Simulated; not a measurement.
# F4Ni2, PBE: a self-consistent calculation at fixed positions

Program: an electronic-structure code (development build), plane waves with its own PAW datasets. The cell matches entry 2100984 of the Crystallography Open Database, at 1.020 times its volume per atom.

## Input

Lengths are in Å, energies in eV and positions fractional. Keys for the starting density, mixing and convergence are left out.

```yaml
crystal:
  lattice:
    - [4.68082215, 0.0, 0.0]
    - [0.0, 4.68082215, 0.0]
    - [0.0, 0.0, 3.10423966]
  atoms:
    - { symbol: F, position: [0.30369, 0.30369, 0.0] }
    - { symbol: F, position: [0.19631, 0.80369, 0.5] }
    - { symbol: F, position: [0.69631, 0.69631, 0.0] }
    - { symbol: F, position: [0.80369, 0.19631, 0.5] }
    - { symbol: Ni, position: [0.0, 0.0, 0.0] }
    - { symbol: Ni, position: [0.5, 0.5, 0.5] }
kpoints:
  mp_grid: { grid: [4, 4, 6], shift: [0.0, 0.0, 0.5] }
magnetization:
  spin_polarized: true
scf:
  occupations: { method: gaussian, width: 0.1566 }
hamiltonian:
  pseudopotentials: { kind: paw }
  xc: pbe
basis:
  ecutwfc: 420
```

## Result

- Free energy: -14912.0608 eV per cell, -2485.3435 eV per atom (its zero depends on the PAW datasets)
- Energy extrapolated to zero smearing: -14912.0608 eV per cell
- Valence electrons: 64
- k-points at the start of the run: 48 (the crystal's symmetry wasn't imposed)
- Spin: collinear
- Total spin moment of the cell: about 0.0 μB

Electrons near each atom are the smooth valence density's integral over a sphere (radii in Å: F 0.96, Ni 1.38). The spheres may overlap, only waves up to 11 Å⁻¹ are summed, and the values aren't ionic charges. The spin moments are the program's own, from other spheres that don't overlap.

| Atom | Electrons | Spin moment, μB |
|---|---|---|
| F 1 | 6.72 | 0.04 |
| F 2 | 6.72 | -0.04 |
| F 3 | 6.72 | 0.04 |
| F 4 | 6.72 | -0.04 |
| Ni 5 | 17.55 | -1.60 |
| Ni 6 | 17.55 | 1.60 |

Long-wave Fourier components of the smooth valence density, as its integral over the cell times exp(-iG·r), in electrons:

| h k l | d, Å | Re | Im |
|---|---|---|---|
| 1 1 0 | 3.310 | 30.4 | 0.00 |
| 1 -1 0 | 3.310 | 30.4 | 0.00 |
| 0 1 1 | 2.587 | 18.3 | 0.00 |
| 0 1 -1 | 2.587 | 18.3 | 0.00 |
| 1 0 1 | 2.587 | 18.3 | 0.00 |
| 1 0 -1 | 2.587 | 18.3 | 0.00 |
| 0 2 0 | 2.340 | 9.13 | 0.00 |
| 2 0 0 | 2.340 | 9.13 | 0.00 |
| 1 1 1 | 2.264 | -16.0 | 0.00 |
| 1 1 -1 | 2.264 | -16.0 | 0.00 |
| 1 -1 1 | 2.264 | 16.0 | 0.00 |
| 1 -1 -1 | 2.264 | 16.0 | 0.00 |
| 1 2 0 | 2.093 | 9.85 | 0.00 |
| 1 -2 0 | 2.093 | -9.85 | 0.00 |

This state isn't known to be the ground state.
